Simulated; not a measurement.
# SmO5C3H3, r2SCAN: a self-consistent calculation at fixed positions

Program: an electronic-structure code (development build), plane waves with its own PAW datasets. The cell is a crystal's, with a point defect. It was generated, and needn't be a real material.

## Input

Lengths are in Å, energies in eV and positions fractional. Keys for the starting density, mixing and convergence are left out.

```yaml
crystal:
  lattice:
    - [5.201074, 3.002474, 1.32211]
    - [-5.201436, 3.003109, 1.32209]
    - [0.000369, -6.006111, 1.323274]
  atoms:
    - { symbol: Sm, position: [0.844905, 0.843336, 0.845546] }
    - { symbol: O, position: [0.963407, 0.961404, 0.561027] }
    - { symbol: O, position: [0.584592, 0.969124, 0.976004] }
    - { symbol: O, position: [0.245681, 0.50268, 0.244892] }
    - { symbol: O, position: [0.257931, 0.257924, 0.52191] }
    - { symbol: O, position: [0.520364, 0.275723, 0.270635] }
    - { symbol: C, position: [0.217839, 0.689621, 0.224718] }
    - { symbol: C, position: [0.236878, 0.237459, 0.690504] }
    - { symbol: C, position: [0.692881, 0.224533, 0.235946] }
    - { symbol: H, position: [0.466973, 0.986318, 0.463594] }
    - { symbol: H, position: [0.460887, 0.466852, 0.984169] }
    - { symbol: H, position: [0.974992, 0.466859, 0.462051] }
kpoints:
  mp_grid: { grid: [5, 5, 5], shift: [0.0, 0.0, 0.0] }
magnetization:
  spin_polarized: false
scf:
  occupations: { method: fermi_dirac }
hamiltonian:
  pseudopotentials: { kind: paw }
  xc: r2scan
total_charge: 1
basis:
  ecutwfc: 500
```

## Result

- Free energy: -11904.2746 eV per cell, -992.0229 eV per atom (its zero depends on the PAW datasets)
- Energy extrapolated to zero smearing: -11904.1126 eV per cell
- Valence electrons: 60
- k-points at the start of the run: 63
- Spin: not polarised

Electrons near each atom are the smooth valence density's integral over a sphere (radii in Å: Sm 1.40, O 0.95, C 1.06, H 0.66). The spheres may overlap, only waves up to 11 Å⁻¹ are summed, and the values aren't ionic charges.

| Atom | Electrons |
|---|---|
| Sm 1 | 13.40 |
| O 2 | 5.97 |
| O 3 | 6.03 |
| O 4 | 5.84 |
| O 5 | 6.18 |
| O 6 | 5.93 |
| C 7 | 4.32 |
| C 8 | 6.13 |
| C 9 | 5.59 |
| H 10 | 0.84 |
| H 11 | 0.91 |
| H 12 | 0.96 |

Long-wave Fourier components of the smooth valence density, as its integral over the cell times exp(-iG·r), in electrons:

| h k l | d, Å | Re | Im |
|---|---|---|---|
| 0 1 -1 | 5.202 | 14.4 | -2.50 |
| 1 -1 0 | 5.201 | 15.4 | 3.27 |
| 1 0 -1 | 5.201 | 4.73 | 0.41 |
| 0 0 1 | 3.631 | -0.34 | -1.11 |
| 0 1 0 | 3.631 | 8.12 | -2.07 |
| 1 0 0 | 3.631 | 0.42 | -0.04 |
| 1 -2 1 | 3.003 | -5.50 | -5.09 |
| 1 1 -2 | 3.003 | -1.36 | -4.47 |
| 2 -1 -1 | 3.003 | -2.41 | 3.06 |
| 1 -1 1 | 2.978 | -6.87 | 19.0 |
| 1 -1 -1 | 2.977 | -5.79 | -11.5 |
| 1 1 -1 | 2.977 | -5.70 | 12.9 |
| 0 2 -2 | 2.601 | 15.4 | 3.73 |
| 2 -2 0 | 2.601 | 14.9 | -4.64 |

This state isn't known to be the ground state.
